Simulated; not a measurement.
# Br, a composed functional: a self-consistent calculation at fixed positions

Program: an electronic-structure code (development build), plane waves with its own PAW datasets. The system is an isolated atom, molecule or cluster in a periodic box.

## Input

Lengths are in Å, energies in eV and positions fractional. Keys for the starting density, mixing and convergence are left out.

```yaml
crystal:
  lattice:
    - [10.921934, 0.0, 0.0]
    - [0.0, 11.928354, 0.0]
    - [0.0, 0.0, 10.25331]
  atoms:
    - { symbol: Br, position: [0.313975, 0.225287, 0.907955] }
kpoints:
  mp_grid: { grid: [1, 1, 1], shift: [0.0, 0.0, 0.0] }
magnetization:
  spin_polarized: false
scf:
  occupations: { method: fermi_dirac }
  lower_state_search: "off"
hamiltonian:
  pseudopotentials: { kind: paw }
  xc: { exchange: { rpbe: 0.79, pbe: 0.21 }, correlation: pbe }
basis:
  ecutwfc: 420
```

## Result

- Free energy: -2786.9710 eV per cell, -2786.9710 eV per atom (its zero depends on the PAW datasets)
- Energy extrapolated to zero smearing: -2786.8358 eV per cell
- Valence electrons: 7
- k-points at the start of the run: 1
- Spin: not polarised

Electrons near each atom are the smooth valence density's integral over a sphere (radii in Å: Br 1.40). The spheres may overlap, only waves up to 11 Å⁻¹ are summed, and the values aren't ionic charges.

| Atom | Electrons |
|---|---|
| Br 1 | 5.71 |

Long-wave Fourier components of the smooth valence density, as its integral over the cell times exp(-iG·r), in electrons:

| h k l | d, Å | Re | Im |
|---|---|---|---|
| 0 1 0 | 11.928 | 1.02 | -6.51 |
| 1 0 0 | 10.922 | -2.55 | -5.99 |
| 0 0 1 | 10.253 | 5.40 | 3.53 |
| 1 1 0 | 8.055 | -5.95 | 1.50 |
| 1 -1 0 | 8.055 | 5.21 | -3.24 |
| 0 1 1 | 7.776 | 4.07 | -4.51 |
| 0 1 -1 | 7.776 | -2.49 | -5.54 |
| 1 0 1 | 7.475 | 1.05 | -5.92 |
| 1 0 -1 | 7.475 | -4.99 | -3.35 |
| 1 1 1 | 6.334 | -5.35 | -1.84 |
| 1 1 -1 | 6.334 | -3.84 | 4.16 |
| 1 -1 1 | 6.334 | 5.66 | 0.12 |
| 1 -1 -1 | 6.334 | 2.39 | -5.14 |
| 0 2 0 | 5.964 | -5.25 | -1.68 |

This state isn't known to be the ground state.
